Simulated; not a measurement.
# Co4Ni4As4, a composed functional: a self-consistent calculation at fixed positions

Program: an electronic-structure code (development build), plane waves with its own PAW datasets. The cell is a known structure type with other elements put in, at an estimated volume. It was generated, and needn't be a real material.

## Input

Lengths are in Å, energies in eV and positions fractional. Keys for the starting density, mixing and convergence are left out.

```yaml
crystal:
  lattice:
    - [5.752961, 0.0, 0.0]
    - [0.0, 3.641533, 0.0]
    - [0.0, 0.0, 6.832978]
  atoms:
    - { symbol: Co, position: [0.86, 0.25, 0.06] }
    - { symbol: Co, position: [0.64, 0.75, 0.56] }
    - { symbol: Co, position: [0.36, 0.25, 0.44] }
    - { symbol: Co, position: [0.14, 0.75, 0.94] }
    - { symbol: Ni, position: [0.97, 0.25, 0.677] }
    - { symbol: Ni, position: [0.53, 0.75, 0.177] }
    - { symbol: Ni, position: [0.47, 0.25, 0.823] }
    - { symbol: Ni, position: [0.03, 0.75, 0.323] }
    - { symbol: As, position: [0.247, 0.25, 0.121] }
    - { symbol: As, position: [0.253, 0.75, 0.621] }
    - { symbol: As, position: [0.747, 0.25, 0.379] }
    - { symbol: As, position: [0.753, 0.75, 0.879] }
kpoints:
  mp_grid: { grid: [3, 5, 3], shift: [0.0, 0.5, 0.5] }
magnetization:
  spin_polarized: false
scf:
  occupations: { method: fermi_dirac }
  lower_state_search: "off"
hamiltonian:
  pseudopotentials: { kind: paw }
  xc: { exchange: rpw86, correlation: lda }
basis:
  ecutwfc: 420
```

## Result

- Free energy: -64015.4573 eV per cell, -5334.6214 eV per atom (its zero depends on the PAW datasets)
- Energy extrapolated to zero smearing: -64015.3485 eV per cell
- Valence electrons: 200
- k-points at the start of the run: 12
- Spin: not polarised

Electrons near each atom are the smooth valence density's integral over a sphere (radii in Å: Co 1.39, Ni 1.38, As 1.40). The spheres may overlap, only waves up to 11 Å⁻¹ are summed, and the values aren't ionic charges.

| Atom | Electrons |
|---|---|
| Co 1 | 17.38 |
| Co 2 | 17.38 |
| Co 3 | 17.38 |
| Co 4 | 17.38 |
| Ni 5 | 17.81 |
| Ni 6 | 17.81 |
| Ni 7 | 17.81 |
| Ni 8 | 17.81 |
| As 9 | 14.78 |
| As 10 | 14.78 |
| As 11 | 14.78 |
| As 12 | 14.78 |

Long-wave Fourier components of the smooth valence density, as the integral over the cell of the density times exp(-iG·r), in electrons:

| h k l | d, Å | Re | Im |
|---|---|---|---|
| 1 0 1 | 4.401 | 8.24 | 0.00 |
| 1 0 -1 | 4.401 | 8.24 | 0.00 |
| 0 0 2 | 3.417 | 6.40 | 0.00 |
| 0 1 1 | 3.214 | 2.25 | 0.00 |
| 0 1 -1 | 3.214 | -2.25 | 0.00 |
| 1 0 2 | 2.938 | -5.13 | 0.00 |
| 1 0 -2 | 2.938 | 5.13 | 0.00 |
| 2 0 0 | 2.877 | 1.37 | 0.00 |
| 1 1 1 | 2.806 | 2.81 | 0.00 |
| 1 1 -1 | 2.806 | 2.81 | 0.00 |
| 1 -1 1 | 2.806 | -2.81 | 0.00 |
| 1 -1 -1 | 2.806 | -2.81 | 0.00 |
| 2 0 1 | 2.651 | -0.71 | 0.00 |
| 2 0 -1 | 2.651 | 0.71 | 0.00 |

This state isn't known to be the ground state. Spin polarisation was switched off, and a magnetic state may lie much lower.
